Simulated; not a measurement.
# Ti2Ca2Si2O10, r2SCAN: a self-consistent calculation at fixed positions

Program: an electronic-structure code (development build), plane waves with its own PAW datasets. The cell matches entry 9001842 of the Crystallography Open Database, at 0.966 times its volume per atom.

## Input

Lengths are in Å, energies in eV and positions fractional. Keys for the starting density, mixing and convergence are left out.

```yaml
crystal:
  lattice:
    - [-6.96161722, 0.0, 0.0]
    - [-1.29513264, -4.30770145, 2.96034555]
    - [-1.29513264, 4.30770145, 2.96034555]
  atoms:
    - { symbol: Ti, position: [0.5, 0.5, 0.5] }
    - { symbol: Ti, position: [0.0, 0.5, 0.5] }
    - { symbol: Ca, position: [0.75, 0.83316, 0.16684] }
    - { symbol: Ca, position: [0.25, 0.16684, 0.83316] }
    - { symbol: Si, position: [0.25, 0.8172, 0.1828] }
    - { symbol: Si, position: [0.75, 0.1828, 0.8172] }
    - { symbol: O, position: [0.25, 0.4256, 0.5744] }
    - { symbol: O, position: [0.75, 0.5744, 0.4256] }
    - { symbol: O, position: [0.0873, 0.1167, 0.2501] }
    - { symbol: O, position: [0.4127, 0.7499, 0.8833] }
    - { symbol: O, position: [0.9127, 0.8833, 0.7499] }
    - { symbol: O, position: [0.5873, 0.2501, 0.1167] }
    - { symbol: O, position: [0.6202, 0.1844, 0.6054] }
    - { symbol: O, position: [0.8798, 0.3946, 0.8156] }
    - { symbol: O, position: [0.3798, 0.8156, 0.3946] }
    - { symbol: O, position: [0.1202, 0.6054, 0.1844] }
kpoints:
  mp_grid: { grid: [3, 4, 4], shift: [0.0, 0.5, 0.5] }
magnetization:
  spin_polarized: false
scf:
  occupations: { method: fermi_dirac, width: 0.0292 }
  lower_state_search: "off"
hamiltonian:
  pseudopotentials: { kind: paw }
  xc: r2scan
basis:
  ecutwfc: 500
```

## Result

- Free energy: -15643.1226 eV per cell, -977.6952 eV per atom (its zero depends on the PAW datasets)
- Energy extrapolated to zero smearing: -15643.1226 eV per cell
- Valence electrons: 112
- k-points at the start of the run: 16
- Spin: not polarised

Electrons near each atom are the smooth valence density's integral over a sphere (radii in Å: Ti 1.40, Ca 1.40, Si 1.40, O 0.95). The spheres may overlap, only waves up to 11 Å⁻¹ are summed, and the values aren't ionic charges.

| Atom | Electrons |
|---|---|
| Ti 1 | 12.10 |
| Ti 2 | 12.10 |
| Ca 3 | 8.57 |
| Ca 4 | 8.57 |
| Si 5 | 7.49 |
| Si 6 | 7.49 |
| O 7 | 5.85 |
| O 8 | 5.85 |
| O 9 | 5.91 |
| O 10 | 5.91 |
| O 11 | 5.91 |
| O 12 | 5.91 |
| O 13 | 5.92 |
| O 14 | 5.92 |
| O 15 | 5.92 |
| O 16 | 5.92 |

Long-wave Fourier components of the smooth valence density, as its integral over the cell times exp(-iG·r), in electrons:

| h k l | d, Å | Re | Im |
|---|---|---|---|
| 0 0 1 | 4.880 | -15.3 | 0.00 |
| 0 1 0 | 4.880 | -15.3 | 0.00 |
| 1 0 1 | 4.696 | 3.24 | 0.00 |
| 1 1 0 | 4.696 | -3.24 | 0.00 |
| 0 1 -1 | 4.308 | 9.97 | 0.00 |
| 1 1 -1 | 3.570 | 0.31 | 0.00 |
| 1 -1 1 | 3.570 | -0.31 | 0.00 |
| 1 0 -1 | 3.375 | 1.35 | 0.00 |
| 1 -1 0 | 3.375 | -1.35 | 0.00 |
| 2 0 1 | 3.196 | -27.1 | 0.00 |
| 2 1 0 | 3.196 | -27.1 | 0.00 |
| 2 0 0 | 3.189 | 1.05 | 0.00 |
| 0 1 1 | 2.960 | 28.3 | 0.00 |
| 2 1 1 | 2.800 | -7.18 | 0.00 |

This state isn't known to be the ground state.
